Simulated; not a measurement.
# Sr2Ni2O4, HSE06: a self-consistent calculation at fixed positions

Program: an electronic-structure code (development build), plane waves with its own PAW datasets. The cell is strained, with displaced atoms. It was generated, and needn't be a real material.

## Input

Lengths are in Å, energies in eV and positions fractional. Keys for the starting density, mixing and convergence are left out.

```yaml
crystal:
  lattice:
    - [3.555975, 0.024925, -0.008029]
    - [1.721045, -8.053245, -0.063542]
    - [0.008778, -0.028487, -3.749047]
  atoms:
    - { symbol: Sr, position: [0.294737, 0.346547, 0.757302] }
    - { symbol: Sr, position: [0.705935, 0.656583, 0.1912] }
    - { symbol: Ni, position: [0.047924, 0.889171, 0.749738] }
    - { symbol: Ni, position: [0.023227, 0.122721, 0.212761] }
    - { symbol: O, position: [0.955466, 0.106447, 0.79247] }
    - { symbol: O, position: [0.092609, 0.887697, 0.239938] }
    - { symbol: O, position: [0.185641, 0.670129, 0.796604] }
    - { symbol: O, position: [0.844849, 0.360164, 0.280155] }
kpoints:
  mp_grid: { grid: [3, 1, 3], shift: [0, 0, 0] }
magnetization:
  spin_polarized: false
scf:
  occupations: { method: fermi_dirac }
hamiltonian:
  pseudopotentials: { kind: paw }
  xc: hse06
basis:
  ecutwfc: 420
```

## Result

The hybrid ran on the mesh above. Its free energy and density were then corrected to a 5×3×5 mesh, by adding the change that a PBE run showed between the two meshes.

- Free energy: -21041.8350 eV per cell, -2630.2294 eV per atom (its zero depends on the PAW datasets)
- Valence electrons: 80
- k-points at the start of the run: 5
- Spin: not polarised

Electrons near each atom are the smooth valence density's integral over a sphere (radii in Å: Sr 1.40, Ni 1.38, O 0.95). The spheres may overlap, only waves up to 11 Å⁻¹ are summed, and the values aren't ionic charges.

| Atom | Electrons |
|---|---|
| Sr 1 | 8.15 |
| Sr 2 | 8.25 |
| Ni 3 | 18.99 |
| Ni 4 | 18.86 |
| O 5 | 5.96 |
| O 6 | 5.77 |
| O 7 | 5.80 |
| O 8 | 5.72 |

Long-wave Fourier components of the smooth valence density, as its integral over the cell times exp(-iG·r), in electrons:

| h k l | d, Å | Re | Im |
|---|---|---|---|
| 0 1 0 | 8.064 | 18.1 | -0.02 |
| 0 2 0 | 4.032 | -3.32 | 0.64 |
| 0 0 1 | 3.749 | 8.01 | 0.46 |
| 1 0 0 | 3.483 | 38.4 | -8.11 |
| 1 1 0 | 3.462 | 28.7 | -7.87 |
| 0 1 1 | 3.419 | -9.76 | 1.99 |
| 0 1 -1 | 3.380 | 14.4 | -1.11 |
| 1 -1 0 | 2.985 | 21.7 | -3.96 |
| 1 2 0 | 2.947 | 10.2 | 0.34 |
| 0 2 1 | 2.766 | -17.9 | -6.19 |
| 0 2 -1 | 2.725 | 16.2 | -7.76 |
| 0 3 0 | 2.688 | -3.06 | -1.05 |
| 1 1 1 | 2.553 | -22.5 | 3.04 |
| 1 0 1 | 2.553 | 16.2 | -1.35 |

This state isn't known to be the ground state.
